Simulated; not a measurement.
# LiSiC4N4, a composed functional: a self-consistent calculation at fixed positions

Program: an electronic-structure code (development build), plane waves with its own PAW datasets. The cell is a known structure type with other elements put in, at an estimated volume. It was generated, and needn't be a real material.

## Input

Lengths are in Å, energies in eV and positions fractional. Keys for the starting density, mixing and convergence are left out.

```yaml
crystal:
  lattice:
    - [5.685726, 0.0, 0.0]
    - [0.0, 5.685726, 0.0]
    - [0.0, 0.0, 5.685726]
  atoms:
    - { symbol: Li, position: [0.5, 0.5, 0.5] }
    - { symbol: Si, position: [0.0, 0.0, 0.0] }
    - { symbol: C, position: [0.83314, 0.16686, 0.16686] }
    - { symbol: C, position: [0.16686, 0.16686, 0.83314] }
    - { symbol: C, position: [0.16686, 0.83314, 0.16686] }
    - { symbol: C, position: [0.83314, 0.83314, 0.83314] }
    - { symbol: "N", position: [0.7129, 0.2871, 0.2871] }
    - { symbol: "N", position: [0.2871, 0.2871, 0.7129] }
    - { symbol: "N", position: [0.2871, 0.7129, 0.2871] }
    - { symbol: "N", position: [0.7129, 0.7129, 0.7129] }
kpoints:
  mp_grid: { grid: [3, 3, 3], shift: [0.0, 0.0, 0.0] }
magnetization:
  spin_polarized: false
scf:
  occupations: { method: fermi_dirac, width: 0.1051 }
  lower_state_search: "off"
hamiltonian:
  pseudopotentials: { kind: paw }
  xc: { exchange: { rpbe: 0.78, pbe: 0.22 }, correlation: pbesol }
basis:
  ecutwfc: 420
```

## Result

- Free energy: -3398.1954 eV per cell, -339.8195 eV per atom (its zero depends on the PAW datasets)
- Energy extrapolated to zero smearing: -3398.0718 eV per cell
- Valence electrons: 43
- k-points at the start of the run: 4
- Spin: not polarised

Electrons near each atom are the smooth valence density's integral over a sphere (radii in Å: Li 1.40, Si 1.40, C 1.06, N 1.02). The spheres may overlap, only waves up to 11 Å⁻¹ are summed, and the values aren't ionic charges.

| Atom | Electrons |
|---|---|
| Li 1 | 3.02 |
| Si 2 | 6.20 |
| C 3 | 4.83 |
| C 4 | 4.83 |
| C 5 | 4.83 |
| C 6 | 4.83 |
| N 7 | 5.20 |
| N 8 | 5.20 |
| N 9 | 5.20 |
| N 10 | 5.20 |

Long-wave Fourier components of the smooth valence density, as its integral over the cell times exp(-iG·r), in electrons:

| h k l | d, Å | Re | Im |
|---|---|---|---|
| 0 0 1 | 5.686 | 2.79 | 0.00 |
| 0 1 0 | 5.686 | 2.79 | 0.00 |
| 1 0 0 | 5.686 | 2.79 | 0.00 |
| 0 1 1 | 4.020 | 7.83 | 0.00 |
| 0 1 -1 | 4.020 | 7.83 | 0.00 |
| 1 0 1 | 4.020 | 7.83 | 0.00 |
| 1 0 -1 | 4.020 | 7.83 | 0.00 |
| 1 1 0 | 4.020 | 7.83 | 0.00 |
| 1 -1 0 | 4.020 | 7.83 | 0.00 |
| 1 1 1 | 3.283 | 0.54 | -19.7 |
| 1 1 -1 | 3.283 | 0.54 | 19.7 |
| 1 -1 1 | 3.283 | 0.54 | 19.7 |
| 1 -1 -1 | 3.283 | 0.54 | -19.7 |
| 0 0 2 | 2.843 | -12.8 | 0.00 |

This state isn't known to be the ground state.
